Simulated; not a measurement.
# Mn7O16H8, r2SCAN: a self-consistent calculation at fixed positions

Program: an electronic-structure code (development build), plane waves with its own PAW datasets. The cell is a crystal's, with a point defect. It was generated, and needn't be a real material.

## Input

Lengths are in Å, energies in eV and positions fractional. Keys for the starting density, mixing and convergence are left out.

```yaml
crystal:
  lattice:
    - [10.887605, -0.131578, 0.086887]
    - [-0.070828, 5.654135, 0.013638]
    - [0.037094, 0.010816, 4.552998]
  atoms:
    - { symbol: Mn, position: [0.143053, 0.130996, 0.946832] }
    - { symbol: Mn, position: [0.141504, 0.627384, 0.947808] }
    - { symbol: Mn, position: [0.358086, 0.377426, 0.447493] }
    - { symbol: Mn, position: [0.36513, 0.871908, 0.439431] }
    - { symbol: Mn, position: [0.637103, 0.134426, 0.558469] }
    - { symbol: Mn, position: [0.634418, 0.625227, 0.555112] }
    - { symbol: Mn, position: [0.859384, 0.378626, 0.049013] }
    - { symbol: O, position: [0.814643, 0.129982, 0.292233] }
    - { symbol: O, position: [0.81016, 0.623825, 0.29971] }
    - { symbol: O, position: [0.687239, 0.380091, 0.795674] }
    - { symbol: O, position: [0.685085, 0.881869, 0.789882] }
    - { symbol: O, position: [0.313751, 0.12192, 0.201258] }
    - { symbol: O, position: [0.317126, 0.627947, 0.19952] }
    - { symbol: O, position: [0.191359, 0.375887, 0.696817] }
    - { symbol: O, position: [0.189209, 0.878064, 0.691924] }
    - { symbol: O, position: [0.927993, 0.122818, 0.804252] }
    - { symbol: O, position: [0.92638, 0.628176, 0.807361] }
    - { symbol: O, position: [0.575479, 0.385808, 0.307484] }
    - { symbol: O, position: [0.570915, 0.87844, 0.303156] }
    - { symbol: O, position: [0.43507, 0.125761, 0.681649] }
    - { symbol: O, position: [0.432544, 0.630515, 0.702524] }
    - { symbol: O, position: [0.074628, 0.367608, 0.197656] }
    - { symbol: O, position: [0.069971, 0.875199, 0.194399] }
    - { symbol: H, position: [0.894456, 0.128423, 0.59881] }
    - { symbol: H, position: [0.889494, 0.629603, 0.600683] }
    - { symbol: H, position: [0.609255, 0.379246, 0.106702] }
    - { symbol: H, position: [0.604121, 0.872638, 0.106307] }
    - { symbol: H, position: [0.396437, 0.125693, 0.899678] }
    - { symbol: H, position: [0.396342, 0.618512, 0.897475] }
    - { symbol: H, position: [0.10931, 0.373563, 0.388832] }
    - { symbol: H, position: [0.101161, 0.875636, 0.399455] }
kpoints:
  mp_grid: { grid: [2, 3, 4], shift: [0.0, 0.0, 0.0] }
magnetization:
  spin_polarized: false
scf:
  occupations: { method: fermi_dirac }
  lower_state_search: "off"
hamiltonian:
  pseudopotentials: { kind: paw }
  xc: r2scan
basis:
  ecutwfc: 500
```

## Result

- Free energy: -36541.3765 eV per cell, -1178.7541 eV per atom (its zero depends on the PAW datasets)
- Energy extrapolated to zero smearing: -36540.8367 eV per cell
- Valence electrons: 209
- k-points at the start of the run: 14
- Spin: not polarised

Electrons near each atom are the smooth valence density's integral over a sphere (radii in Å: Mn 1.40, O 0.95, H 0.66). The spheres may overlap, only waves up to 11 Å⁻¹ are summed, and the values aren't ionic charges.

| Atom | Electrons |
|---|---|
| Mn 1 | 15.16 |
| Mn 2 | 15.01 |
| Mn 3 | 15.11 |
| Mn 4 | 15.25 |
| Mn 5 | 15.23 |
| Mn 6 | 15.29 |
| Mn 7 | 15.13 |
| O 8 | 5.51 |
| O 9 | 5.51 |
| O 10 | 5.70 |
| O 11 | 5.61 |
| O 12 | 5.70 |
| O 13 | 5.72 |
| O 14 | 5.71 |
| O 15 | 5.67 |
| O 16 | 5.74 |
| O 17 | 5.74 |
| O 18 | 5.92 |
| O 19 | 5.91 |
| O 20 | 5.83 |
| O 21 | 5.91 |
| O 22 | 5.92 |
| O 23 | 5.83 |
| H 24 | 0.96 |
| H 25 | 0.91 |
| H 26 | 1.03 |
| H 27 | 1.07 |
| H 28 | 0.83 |
| H 29 | 1.07 |
| H 30 | 1.09 |
| H 31 | 0.99 |

Long-wave Fourier components of the smooth valence density, as its integral over the cell times exp(-iG·r), in electrons:

| h k l | d, Å | Re | Im |
|---|---|---|---|
| 1 0 0 | 10.884 | -10.9 | -11.0 |
| 0 1 0 | 5.653 | -10.1 | -9.16 |
| 2 0 0 | 5.442 | -18.0 | -12.7 |
| 1 -1 0 | 5.068 | -12.1 | -0.78 |
| 1 1 0 | 4.967 | 1.81 | -13.6 |
| 0 0 1 | 4.553 | -12.0 | 4.04 |
| 1 0 1 | 4.224 | 51.5 | -6.33 |
| 1 0 -1 | 4.176 | 59.6 | -10.6 |
| 2 -1 0 | 3.970 | -3.48 | -10.9 |
| 2 1 0 | 3.873 | 9.36 | -4.10 |
| 3 0 0 | 3.628 | 7.60 | -3.14 |
| 0 1 1 | 3.554 | -8.87 | -4.72 |
| 0 1 -1 | 3.537 | -5.46 | -9.03 |
| 2 0 1 | 3.520 | 20.7 | -9.70 |

This state isn't known to be the ground state.
